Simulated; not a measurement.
# Zn2CaSb2, revPBE: a self-consistent calculation at fixed positions

Program: an electronic-structure code (development build), plane waves with its own PAW datasets. The cell matches entry 7221359 of the Crystallography Open Database, at 1.049 times its volume per atom.

## Input

Lengths are in Å, energies in eV and positions fractional. Keys for the starting density, mixing and convergence are left out.

```yaml
crystal:
  lattice:
    - [4.51221125, 0.0, 0.0]
    - [-2.25610562, 3.90769077, 0.0]
    - [0.0, 0.0, 7.58368492]
  atoms:
    - { symbol: Zn, position: [0.3333, 0.6667, 0.6307] }
    - { symbol: Zn, position: [0.6667, 0.3333, 0.3693] }
    - { symbol: Ca, position: [0.0, 0.0, 0.0] }
    - { symbol: Sb, position: [0.3333, 0.6667, 0.2571] }
    - { symbol: Sb, position: [0.6667, 0.3333, 0.7429] }
kpoints:
  mp_grid: { grid: [5, 5, 3], shift: [0.0, 0.0, 0.5] }
magnetization:
  spin_polarized: false
scf:
  occupations: { method: fermi_dirac }
  lower_state_search: "off"
hamiltonian:
  pseudopotentials: { kind: paw }
  xc: revpbe
basis:
  ecutwfc: 420
```

## Result

- Free energy: -21449.3417 eV per cell, -4289.8683 eV per atom (its zero depends on the PAW datasets)
- Energy extrapolated to zero smearing: -21449.3338 eV per cell
- Valence electrons: 64
- k-points at the start of the run: 24
- Spin: not polarised

Electrons near each atom are the smooth valence density's integral over a sphere (radii in Å: Zn 1.40, Ca 1.40, Sb 1.40). The spheres may overlap, only waves up to 11 Å⁻¹ are summed, and the values aren't ionic charges.

| Atom | Electrons |
|---|---|
| Zn 1 | 11.12 |
| Zn 2 | 11.12 |
| Ca 3 | 8.40 |
| Sb 4 | 13.23 |
| Sb 5 | 13.23 |

Long-wave Fourier components of the smooth valence density, as its integral over the cell times exp(-iG·r), in electrons:

| h k l | d, Å | Re | Im |
|---|---|---|---|
| 0 0 1 | 7.584 | -7.67 | 0.00 |
| 1 0 0 | 3.908 | -13.6 | 0.00 |
| 0 1 0 | 3.908 | -13.6 | 0.00 |
| 1 -1 0 | 3.908 | -13.6 | 0.00 |
| 0 0 2 | 3.792 | -15.8 | 0.00 |
| 1 0 1 | 3.474 | 7.00 | 0.00 |
| 1 0 -1 | 3.474 | 18.6 | 0.00 |
| 0 1 1 | 3.474 | 18.6 | 0.00 |
| 0 1 -1 | 3.474 | 7.00 | 0.00 |
| 1 -1 1 | 3.474 | 18.6 | 0.00 |
| 1 -1 -1 | 3.474 | 7.01 | 0.00 |
| 1 0 2 | 2.721 | 1.35 | 0.00 |
| 1 0 -2 | 2.721 | 26.3 | 0.00 |
| 0 1 2 | 2.721 | 26.3 | 0.00 |

This state isn't known to be the ground state.
